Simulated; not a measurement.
# YbOs3, a composed functional +U: a self-consistent calculation at fixed positions

Program: an electronic-structure code (development build), plane waves with its own PAW datasets. The cell is a known structure type with other elements put in, at an estimated volume. It was generated, and needn't be a real material.

## Input

Lengths are in Å, energies in eV and positions fractional. Keys for the starting density, mixing and convergence are left out.

```yaml
crystal:
  lattice:
    - [4.004453, 0.0, 0.0]
    - [0.0, 4.004453, 0.0]
    - [0.0, 0.0, 4.004453]
  atoms:
    - { symbol: Yb, position: [0.0, 0.0, 0.0] }
    - { symbol: Os, position: [0.0, 0.5, 0.5] }
    - { symbol: Os, position: [0.5, 0.0, 0.5] }
    - { symbol: Os, position: [0.5, 0.5, 0.0] }
kpoints:
  mp_grid: { grid: [5, 5, 5], shift: [0.0, 0.0, 0.0] }
magnetization:
  spin_polarized: false
scf:
  occupations: { method: fermi_dirac }
hamiltonian:
  pseudopotentials: { kind: paw }
  xc: { exchange: { b88: 0.79, slater: 0.21 }, correlation: vwn5 }
  hubbard:
    projectors: all-electron-ortho-atomic
    sites: [{ species: Yb, l: f, u_eff: 6.7 }]
basis:
  ecutwfc: 420
```

## Result

- Free energy: -48124.4300 eV per cell, -12031.1075 eV per atom (its zero depends on the PAW datasets)
- Energy extrapolated to zero smearing: -48124.3659 eV per cell
- Valence electrons: 72
- k-points at the start of the run: 10
- Spin: not polarised

Electrons near each atom are the smooth valence density's integral over a sphere (radii in Å: Yb 1.40, Os 1.40). The spheres may overlap, only waves up to 11 Å⁻¹ are summed, and the values aren't ionic charges.

| Atom | Electrons |
|---|---|
| Yb 1 | 22.74 |
| Os 2 | 14.92 |
| Os 3 | 14.92 |
| Os 4 | 14.92 |

Eigenvalues of the Hubbard occupation matrices (for one spin):

- Yb 1 4f: 0.96 0.96 0.96 0.99 0.99 0.99 1.00

Long-wave Fourier components of the smooth valence density, as its integral over the cell times exp(-iG·r), in electrons:

| h k l | d, Å | Re | Im |
|---|---|---|---|
| 0 0 1 | 4.005 | 7.65 | 0.00 |
| 0 1 0 | 4.005 | 7.65 | 0.00 |
| 1 0 0 | 4.005 | 7.65 | 0.00 |
| 0 1 1 | 2.832 | 7.39 | 0.00 |
| 0 1 -1 | 2.832 | 7.39 | 0.00 |
| 1 0 1 | 2.832 | 7.39 | 0.00 |
| 1 0 -1 | 2.832 | 7.39 | 0.00 |
| 1 1 0 | 2.832 | 7.39 | 0.00 |
| 1 -1 0 | 2.832 | 7.39 | 0.00 |
| 1 1 1 | 2.312 | 33.3 | 0.00 |
| 1 1 -1 | 2.312 | 33.3 | 0.00 |
| 1 -1 1 | 2.312 | 33.3 | 0.00 |
| 1 -1 -1 | 2.312 | 33.3 | 0.00 |
| 0 0 2 | 2.002 | 27.2 | 0.00 |

This state isn't known to be the ground state.
